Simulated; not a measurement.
# V4Hf2, PBEsol: a self-consistent calculation at fixed positions

Program: an electronic-structure code (development build), plane waves with its own PAW datasets. The cell is a known structure type with other elements put in, then strained and with its atoms displaced. It was generated, and needn't be a real material.

## Input

Lengths are in Å, energies in eV and positions fractional. Keys for the starting density, mixing and convergence are left out.

```yaml
crystal:
  lattice:
    - [-0.023, 3.808681, 3.723139]
    - [3.654236, 0.005878, 3.694261]
    - [3.676581, 3.802149, -0.016467]
  atoms:
    - { symbol: V, position: [0.608892, 0.623061, 0.624976] }
    - { symbol: V, position: [0.133069, 0.646171, 0.59862] }
    - { symbol: V, position: [0.59753, 0.635015, 0.177154] }
    - { symbol: V, position: [0.669906, 0.071645, 0.63269] }
    - { symbol: Hf, position: [0.976544, 0.979181, 0.022297] }
    - { symbol: Hf, position: [0.218171, 0.257729, 0.246864] }
kpoints:
  mp_grid: { grid: [4, 4, 4], shift: [0.5, 0.5, 0.0] }
magnetization:
  spin_polarized: false
scf:
  occupations: { method: fermi_dirac }
  lower_state_search: "off"
hamiltonian:
  pseudopotentials: { kind: paw }
  xc: pbesol
basis:
  ecutwfc: 420
```

## Result

- Free energy: -42736.4182 eV per cell, -7122.7364 eV per atom (its zero depends on the PAW datasets)
- Energy extrapolated to zero smearing: -42736.2454 eV per cell
- Valence electrons: 104
- k-points at the start of the run: 32
- Spin: not polarised

Electrons near each atom are the smooth valence density's integral over a sphere (radii in Å: V 1.40, Hf 1.40). The spheres may overlap, only waves up to 11 Å⁻¹ are summed, and the values aren't ionic charges.

| Atom | Electrons |
|---|---|
| V 1 | 12.39 |
| V 2 | 12.48 |
| V 3 | 12.46 |
| V 4 | 12.39 |
| Hf 5 | 23.96 |
| Hf 6 | 23.96 |

Long-wave Fourier components of the smooth valence density, as its integral over the cell times exp(-iG·r), in electrons:

| h k l | d, Å | Re | Im |
|---|---|---|---|
| 1 0 0 | 4.331 | 10.5 | -3.65 |
| 0 0 1 | 4.321 | 3.08 | -12.3 |
| 1 1 1 | 4.295 | 0.20 | 11.7 |
| 0 1 0 | 4.286 | 8.66 | 0.50 |
| 1 0 1 | 3.803 | -1.32 | -3.80 |
| 1 1 0 | 3.717 | 2.89 | 2.39 |
| 0 1 1 | 3.677 | 1.39 | -0.72 |
| 2 1 1 | 2.662 | 30.0 | 6.73 |
| 0 1 -1 | 2.654 | 31.6 | -3.83 |
| 1 -1 0 | 2.643 | 32.4 | 10.3 |
| 1 1 2 | 2.643 | 32.5 | 6.81 |
| 1 0 -1 | 2.630 | 31.5 | 4.30 |
| 1 2 1 | 2.598 | 30.7 | -0.56 |
| 2 0 1 | 2.286 | 17.9 | 21.7 |

This state isn't known to be the ground state.
